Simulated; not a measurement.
# Bi2PrBrO4, r2SCAN: a self-consistent calculation at fixed positions

Program: an electronic-structure code (development build), plane waves with its own PAW datasets. The cell matches entry 1526509 of the Crystallography Open Database, at 1.030 times its volume per atom.

## Input

Lengths are in Å, energies in eV and positions fractional. Keys for the starting density, mixing and convergence are left out.

```yaml
crystal:
  lattice:
    - [3.97665, 0.0, 0.0]
    - [0.0, 3.97665, 0.0]
    - [0.0, 0.0, 9.322784]
  atoms:
    - { symbol: Bi, position: [0.5, 0.5, 0.7234] }
    - { symbol: Bi, position: [0.5, 0.5, 0.2766] }
    - { symbol: Pr, position: [0.0, 0.0, 0.0] }
    - { symbol: Br, position: [0.0, 0.0, 0.5] }
    - { symbol: O, position: [0.5, 0.0, 0.84] }
    - { symbol: O, position: [0.0, 0.5, 0.84] }
    - { symbol: O, position: [0.5, 0.0, 0.16] }
    - { symbol: O, position: [0.0, 0.5, 0.16] }
kpoints:
  mp_grid: { grid: [5, 5, 2], shift: [0.0, 0.0, 0.5] }
magnetization:
  spin_polarized: false
scf:
  occupations: { method: gaussian, width: 0.061 }
  lower_state_search: standard
hamiltonian:
  pseudopotentials: { kind: paw }
  xc: r2scan
basis:
  ecutwfc: 500
```

## Result

- Free energy: -36842.8568 eV per cell, -4605.3571 eV per atom (its zero depends on the PAW datasets)
- Energy extrapolated to zero smearing: -36842.8438 eV per cell
- Valence electrons: 74
- k-points at the start of the run: 25 (the crystal's symmetry wasn't imposed)
- Spin: not polarised

Electrons near each atom are the smooth valence density's integral over a sphere (radii in Å: Bi 1.40, Pr 1.40, Br 1.40, O 0.95). The spheres may overlap, only waves up to 11 Å⁻¹ are summed, and the values aren't ionic charges.

| Atom | Electrons |
|---|---|
| Bi 1 | 12.64 |
| Bi 2 | 12.64 |
| Pr 3 | 10.33 |
| Br 4 | 6.09 |
| O 5 | 5.69 |
| O 6 | 5.69 |
| O 7 | 5.69 |
| O 8 | 5.69 |

Long-wave Fourier components of the smooth valence density, as its integral over the cell times exp(-iG·r), in electrons:

| h k l | d, Å | Re | Im |
|---|---|---|---|
| 0 0 1 | 9.323 | 13.2 | 0.00 |
| 0 0 2 | 4.661 | -16.3 | 0.00 |
| 0 1 0 | 3.977 | -7.75 | 0.00 |
| 1 0 0 | 3.977 | -7.75 | 0.00 |
| 0 1 1 | 3.658 | 6.43 | 0.00 |
| 0 1 -1 | 3.658 | 6.43 | 0.00 |
| 1 0 1 | 3.658 | 6.43 | 0.00 |
| 1 0 -1 | 3.658 | 6.43 | 0.00 |
| 0 0 3 | 3.108 | -7.80 | 0.00 |
| 0 1 2 | 3.025 | 23.5 | 0.00 |
| 0 1 -2 | 3.025 | 23.5 | 0.00 |
| 1 0 2 | 3.025 | 23.5 | 0.00 |
| 1 0 -2 | 3.025 | 23.5 | 0.00 |
| 1 1 0 | 2.812 | 4.83 | 0.00 |

This state isn't known to be the ground state.
